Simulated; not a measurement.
# Mg3Sb2, PBE: a self-consistent calculation at fixed positions

Program: an electronic-structure code (development build), plane waves with its own PAW datasets. The cell matches entry 1539537 of the Crystallography Open Database, at 1.026 times its volume per atom.

## Input

Lengths are in Å, energies in eV and positions fractional. Keys for the starting density, mixing and convergence are left out.

```yaml
crystal:
  lattice:
    - [4.620914, 0.0, 0.0]
    - [-2.310457, 4.001831, 0.0]
    - [0.0, 0.0, 7.305522]
  atoms:
    - { symbol: Mg, position: [0.3333, 0.6667, 0.63] }
    - { symbol: Mg, position: [0.6667, 0.3333, 0.37] }
    - { symbol: Sb, position: [0.3333, 0.6667, 0.235] }
    - { symbol: Sb, position: [0.6667, 0.3333, 0.765] }
    - { symbol: Mg, position: [0.0, 0.0, 0.0] }
kpoints:
  mp_grid: { grid: [5, 5, 3], shift: [0.0, 0.0, 0.0] }
magnetization:
  spin_polarized: false
scf:
  occupations: { method: fermi_dirac }
  lower_state_search: "off"
hamiltonian:
  pseudopotentials: { kind: paw }
  xc: pbe
basis:
  ecutwfc: 420
```

## Result

- Free energy: -18742.1996 eV per cell, -3748.4399 eV per atom (its zero depends on the PAW datasets)
- Energy extrapolated to zero smearing: -18742.1926 eV per cell
- Valence electrons: 60
- k-points at the start of the run: 24
- Spin: not polarised

Electrons near each atom are the smooth valence density's integral over a sphere (radii in Å: Mg 1.40, Sb 1.40). The spheres may overlap, only waves up to 11 Å⁻¹ are summed, and the values aren't ionic charges.

| Atom | Electrons |
|---|---|
| Mg 1 | 8.91 |
| Mg 2 | 8.91 |
| Sb 3 | 13.25 |
| Sb 4 | 13.25 |
| Mg 5 | 8.65 |

Long-wave Fourier components of the smooth valence density, as its integral over the cell times exp(-iG·r), in electrons:

| h k l | d, Å | Re | Im |
|---|---|---|---|
| 0 0 1 | 7.306 | -0.88 | 0.00 |
| 0 1 0 | 4.002 | -11.0 | 0.00 |
| 1 0 0 | 4.002 | -11.0 | 0.00 |
| 1 -1 0 | 4.002 | -11.0 | 0.00 |
| 0 0 2 | 3.653 | -13.7 | 0.00 |
| 1 0 1 | 3.510 | 3.82 | 0.00 |
| 1 0 -1 | 3.510 | 19.6 | 0.00 |
| 0 1 1 | 3.510 | 19.6 | 0.00 |
| 0 1 -1 | 3.510 | 3.82 | 0.00 |
| 1 -1 1 | 3.510 | 19.6 | 0.00 |
| 1 -1 -1 | 3.510 | 3.82 | 0.00 |
| 1 0 2 | 2.698 | 0.79 | 0.00 |
| 1 0 -2 | 2.698 | 29.2 | 0.00 |
| 0 1 2 | 2.698 | 29.2 | 0.00 |

This state isn't known to be the ground state.
